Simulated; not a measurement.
# ISr2N, PBE: a self-consistent calculation at fixed positions

Program: an electronic-structure code (development build), plane waves with its own PAW datasets. The cell matches entry 1528373 of the Crystallography Open Database, at 1.036 times its volume per atom.

## Input

Lengths are in Å, energies in eV and positions fractional. Keys for the starting density, mixing and convergence are left out.

```yaml
crystal:
  lattice:
    - [2.02878, 3.513948, 0.0]
    - [-2.02878, 3.513948, 0.0]
    - [-2.02878, 1.171313, 7.795396]
  atoms:
    - { symbol: I, position: [0.0, 0.0, 0.0] }
    - { symbol: Sr, position: [0.2764, 0.4472, 0.8292] }
    - { symbol: Sr, position: [0.7236, 0.5528, 0.1708] }
    - { symbol: "N", position: [0.5, 0.0, 0.5] }
kpoints:
  mp_grid: { grid: [5, 5, 3], shift: [0.0, 0.0, 0.0] }
magnetization:
  spin_polarized: false
scf:
  occupations: { method: gaussian, width: 0.0243 }
  lower_state_search: "off"
hamiltonian:
  pseudopotentials: { kind: paw }
  xc: pbe
basis:
  ecutwfc: 420
```

## Result

- Free energy: -14978.8630 eV per cell, -3744.7157 eV per atom (its zero depends on the PAW datasets)
- Energy extrapolated to zero smearing: -14978.8614 eV per cell
- Valence electrons: 42
- k-points at the start of the run: 24
- Spin: not polarised

Electrons near each atom are the smooth valence density's integral over a sphere (radii in Å: I 1.40, Sr 1.40, N 1.02). The spheres may overlap, only waves up to 11 Å⁻¹ are summed, and the values aren't ionic charges.

| Atom | Electrons |
|---|---|
| I 1 | 15.68 |
| Sr 2 | 8.41 |
| Sr 3 | 8.41 |
| N 4 | 4.20 |

Long-wave Fourier components of the smooth valence density, as its integral over the cell times exp(-iG·r), in electrons:

| h k l | d, Å | Re | Im |
|---|---|---|---|
| 0 0 1 | 7.795 | 18.9 | 0.00 |
| 0 0 2 | 3.898 | 9.93 | 0.00 |
| 1 1 0 | 3.475 | 5.71 | 0.00 |
| 0 1 1 | 3.475 | 5.71 | 0.00 |
| 1 0 0 | 3.475 | 5.71 | 0.00 |
| 0 1 0 | 3.365 | 4.78 | 0.00 |
| 1 0 -1 | 3.365 | 4.78 | 0.00 |
| 1 1 1 | 3.365 | 4.78 | 0.00 |
| 1 1 -1 | 3.012 | 20.8 | 0.00 |
| 0 1 2 | 3.012 | 20.7 | 0.00 |
| 1 0 1 | 3.012 | 20.8 | 0.00 |
| 0 1 -1 | 2.809 | 0.20 | 0.00 |
| 1 0 -2 | 2.809 | 0.20 | 0.00 |
| 1 1 2 | 2.809 | 0.20 | 0.00 |

This state isn't known to be the ground state.
